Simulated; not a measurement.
# Sb2Na2Ti2C, r2SCAN: a self-consistent calculation at fixed positions

Program: an electronic-structure code (development build), plane waves with its own PAW datasets. The cell is a known structure type with other elements put in, at an estimated volume. It was generated, and needn't be a real material.

## Input

Lengths are in Å, energies in eV and positions fractional. Keys for the starting density, mixing and convergence are left out.

```yaml
crystal:
  lattice:
    - [0.0, 4.169726, 0.0]
    - [4.169726, 0.0, 0.0]
    - [2.084863, 2.084863, -8.313107]
  atoms:
    - { symbol: Sb, position: [0.12149, 0.12149, 0.75702] }
    - { symbol: Sb, position: [0.87851, 0.87851, 0.24298] }
    - { symbol: Na, position: [0.3188, 0.3188, 0.3624] }
    - { symbol: Na, position: [0.6812, 0.6812, 0.6376] }
    - { symbol: Ti, position: [0.5, 0.0, 0.0] }
    - { symbol: Ti, position: [0.0, 0.5, 0.0] }
    - { symbol: C, position: [0.5, 0.5, 0.0] }
kpoints:
  mp_grid: { grid: [5, 5, 2], shift: [0.0, 0.0, 0.5] }
magnetization:
  spin_polarized: false
scf:
  occupations: { method: gaussian, width: 0.052 }
  lower_state_search: "off"
hamiltonian:
  pseudopotentials: { kind: paw }
  xc: r2scan
basis:
  ecutwfc: 500
```

## Result

- Free energy: -21239.7721 eV per cell, -3034.2532 eV per atom (its zero depends on the PAW datasets)
- Energy extrapolated to zero smearing: -21239.7693 eV per cell
- Valence electrons: 76
- k-points at the start of the run: 15
- Spin: not polarised

Electrons near each atom are the smooth valence density's integral over a sphere (radii in Å: Sb 1.40, Na 1.40, Ti 1.40, C 1.06). The spheres may overlap, only waves up to 11 Å⁻¹ are summed, and the values aren't ionic charges.

| Atom | Electrons |
|---|---|
| Sb 1 | 13.26 |
| Sb 2 | 13.26 |
| Na 3 | 8.29 |
| Na 4 | 8.29 |
| Ti 5 | 11.10 |
| Ti 6 | 11.10 |
| C 7 | 3.84 |

Long-wave Fourier components of the smooth valence density, as its integral over the cell times exp(-iG·r), in electrons:

| h k l | d, Å | Re | Im |
|---|---|---|---|
| 0 0 1 | 8.313 | 16.2 | 0.00 |
| 0 0 2 | 4.157 | -3.64 | 0.00 |
| 0 1 0 | 4.045 | 6.55 | 0.00 |
| 0 1 1 | 4.045 | 6.55 | 0.00 |
| 1 0 0 | 4.045 | 6.55 | 0.00 |
| 1 0 1 | 4.045 | 6.55 | 0.00 |
| 0 1 2 | 3.332 | -2.21 | 0.00 |
| 0 1 -1 | 3.332 | -2.21 | 0.00 |
| 1 0 2 | 3.332 | -2.21 | 0.00 |
| 1 0 -1 | 3.332 | -2.21 | 0.00 |
| 1 1 1 | 2.948 | 18.9 | 0.00 |
| 1 -1 0 | 2.948 | 18.9 | 0.00 |
| 1 1 0 | 2.779 | -19.0 | 0.00 |
| 1 1 2 | 2.779 | -19.0 | 0.00 |

This state isn't known to be the ground state.
